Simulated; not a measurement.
# Si4N4O2, a composed functional: a self-consistent calculation at fixed positions

Program: an electronic-structure code (development build), plane waves with its own PAW datasets. The cell is disordered. It was generated, and needn't be a real material.

## Input

Lengths are in Å, energies in eV and positions fractional. Keys for the starting density, mixing and convergence are left out.

```yaml
crystal:
  lattice:
    - [5.753721, -1.387492, -0.980174]
    - [-0.500281, 4.226679, 0.261421]
    - [-0.015853, 1.149835, 5.1332]
  atoms:
    - { symbol: Si, position: [0.593657, 0.340609, 0.230644] }
    - { symbol: Si, position: [0.819239, 0.267785, 0.724866] }
    - { symbol: Si, position: [0.010131, 0.697633, 0.04973] }
    - { symbol: Si, position: [0.271102, 0.833146, 0.504436] }
    - { symbol: "N", position: [0.426025, 0.785107, 0.147148] }
    - { symbol: "N", position: [0.432808, 0.181406, 0.817749] }
    - { symbol: "N", position: [0.733428, 0.837049, 0.424064] }
    - { symbol: "N", position: [0.229426, 0.415508, 0.922088] }
    - { symbol: O, position: [0.596312, 0.691994, 0.775641] }
    - { symbol: O, position: [0.125826, 0.250991, 0.53354] }
kpoints:
  mp_grid: { grid: [3, 5, 4], shift: [0.0, 0.0, 0.5] }
magnetization:
  spin_polarized: false
scf:
  occupations: { method: gaussian, width: 0.0146 }
  lower_state_search: "off"
hamiltonian:
  pseudopotentials: { kind: paw }
  xc:
    exchange: { pbe: { weight: 1.0, kappa: 0.873, mu: 0.2141 } }
    correlation: lda
basis:
  ecutwfc: 420
```

## Result

- Free energy: -5287.9687 eV per cell, -528.7969 eV per atom (its zero depends on the PAW datasets)
- Energy extrapolated to zero smearing: -5287.9684 eV per cell
- Valence electrons: 48
- k-points at the start of the run: 30
- Spin: not polarised

Electrons near each atom are the smooth valence density's integral over a sphere (radii in Å: Si 1.40, N 1.02, O 0.95). The spheres may overlap, only waves up to 11 Å⁻¹ are summed, and the values aren't ionic charges.

| Atom | Electrons |
|---|---|
| Si 1 | 3.06 |
| Si 2 | 2.94 |
| Si 3 | 2.93 |
| Si 4 | 2.96 |
| N 5 | 4.49 |
| N 6 | 4.42 |
| N 7 | 4.36 |
| N 8 | 4.44 |
| O 9 | 5.45 |
| O 10 | 5.46 |

Long-wave Fourier components of the smooth valence density, as its integral over the cell times exp(-iG·r), in electrons:

| h k l | d, Å | Re | Im |
|---|---|---|---|
| 1 0 0 | 5.569 | -7.25 | -3.48 |
| 0 0 1 | 5.013 | -0.31 | 6.17 |
| 1 0 -1 | 3.989 | -6.26 | -1.40 |
| 0 1 0 | 3.893 | -1.50 | 1.13 |
| 1 -1 0 | 3.795 | 5.86 | 7.91 |
| 1 -1 -1 | 3.594 | -3.76 | -7.23 |
| 1 0 1 | 3.509 | -4.23 | -4.99 |
| 0 1 1 | 3.468 | 0.51 | -0.59 |
| 1 1 0 | 2.806 | -8.59 | -4.19 |
| 0 1 -1 | 2.791 | -7.97 | 4.30 |
| 2 0 0 | 2.785 | -0.91 | -4.81 |
| 2 -1 -1 | 2.710 | 2.17 | 1.49 |
| 2 -1 0 | 2.698 | 2.08 | 2.94 |
| 1 -1 1 | 2.663 | -3.93 | 2.42 |

This state isn't known to be the ground state.
